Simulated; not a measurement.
# Ni2F2, PBEsol: a self-consistent calculation at fixed positions

Program: an electronic-structure code (development build), plane waves with its own PAW datasets. The cell is a known structure type with other elements put in, at an estimated volume. It was generated, and needn't be a real material.

## Input

Lengths are in Å, energies in eV and positions fractional. Keys for the starting density, mixing and convergence are left out.

```yaml
crystal:
  lattice:
    - [3.14981756, 0.0, 0.0]
    - [-1.57490829, 2.72782299, 0.0]
    - [0.0, 0.0, 5.04212341]
  atoms:
    - { symbol: Ni, position: [0.3333, 0.6667, 0.0], spin: 2, spin_axis: [1.0, 0.0, 0.0] }
    - { symbol: Ni, position: [0.6666, 0.3333, 0.5], spin: 2, spin_axis: [1.0, 0.0, 0.0] }
    - { symbol: F, position: [0.3333, 0.6667, 0.3821] }
    - { symbol: F, position: [0.6666, 0.3333, 0.8821] }
kpoints:
  mp_grid: { grid: [7, 7, 4], shift: [0.0, 0.0, 0.5] }
magnetization:
  noncollinear: true
  spin_orbit: false
scf:
  occupations: { method: fermi_dirac }
hamiltonian:
  pseudopotentials: { kind: paw }
  xc: pbesol
basis:
  ecutwfc: 420
```

## Result

The moments were held by a constraint that the input above leaves out: spin_locking {"lock_directions": true}.

- Free energy: -13206.0243 eV per cell, -3301.5061 eV per atom (its zero depends on the PAW datasets)
- Energy extrapolated to zero smearing: -13205.9306 eV per cell
- Valence electrons: 50
- k-points at the start of the run: 32
- Spin: spinor wavefunctions
- Total spin moment of the cell: about (2.3, 0.0, 0.0) μB

Electrons near each atom are the smooth valence density's integral over a sphere (radii in Å: Ni 1.38, F 0.96). The spheres may overlap, only waves up to 11 Å⁻¹ are summed, and the values aren't ionic charges. The spin moments are the program's own, under a smooth weight round each atom that overlaps its neighbours', so an atom can show some of a neighbour's spin and they needn't add up to the total.

| Atom | Electrons | Spin moment (x, y, z), μB |
|---|---|---|
| Ni 1 | 18.14 | 1.07, 0.00, 0.00 |
| Ni 2 | 18.14 | 1.07, 0.00, 0.00 |
| F 3 | 6.80 | 0.27, 0.00, 0.00 |
| F 4 | 6.80 | 0.27, 0.00, 0.00 |

Long-wave Fourier components of the smooth valence density, as its integral over the cell times exp(-iG·r), in electrons:

| h k l | d, Å | Re | Im |
|---|---|---|---|
| 0 1 0 | 2.728 | -18.0 | 0.00 |
| 1 0 0 | 2.728 | -18.0 | -0.01 |
| 1 -1 0 | 2.728 | -18.0 | -0.01 |
| 0 0 2 | 2.521 | 25.7 | 9.58 |
| 0 1 1 | 2.399 | 5.44 | 14.9 |
| 0 1 -1 | 2.399 | -5.44 | 14.9 |
| 1 0 1 | 2.399 | -5.43 | -14.9 |
| 1 0 -1 | 2.399 | 5.44 | -14.9 |
| 1 -1 1 | 2.399 | 5.43 | 14.9 |
| 1 -1 -1 | 2.399 | -5.44 | 14.9 |
| 0 1 2 | 1.851 | -10.2 | -3.60 |
| 0 1 -2 | 1.851 | -10.2 | 3.60 |
| 1 0 2 | 1.851 | -10.2 | -3.61 |
| 1 0 -2 | 1.851 | -10.2 | 3.60 |
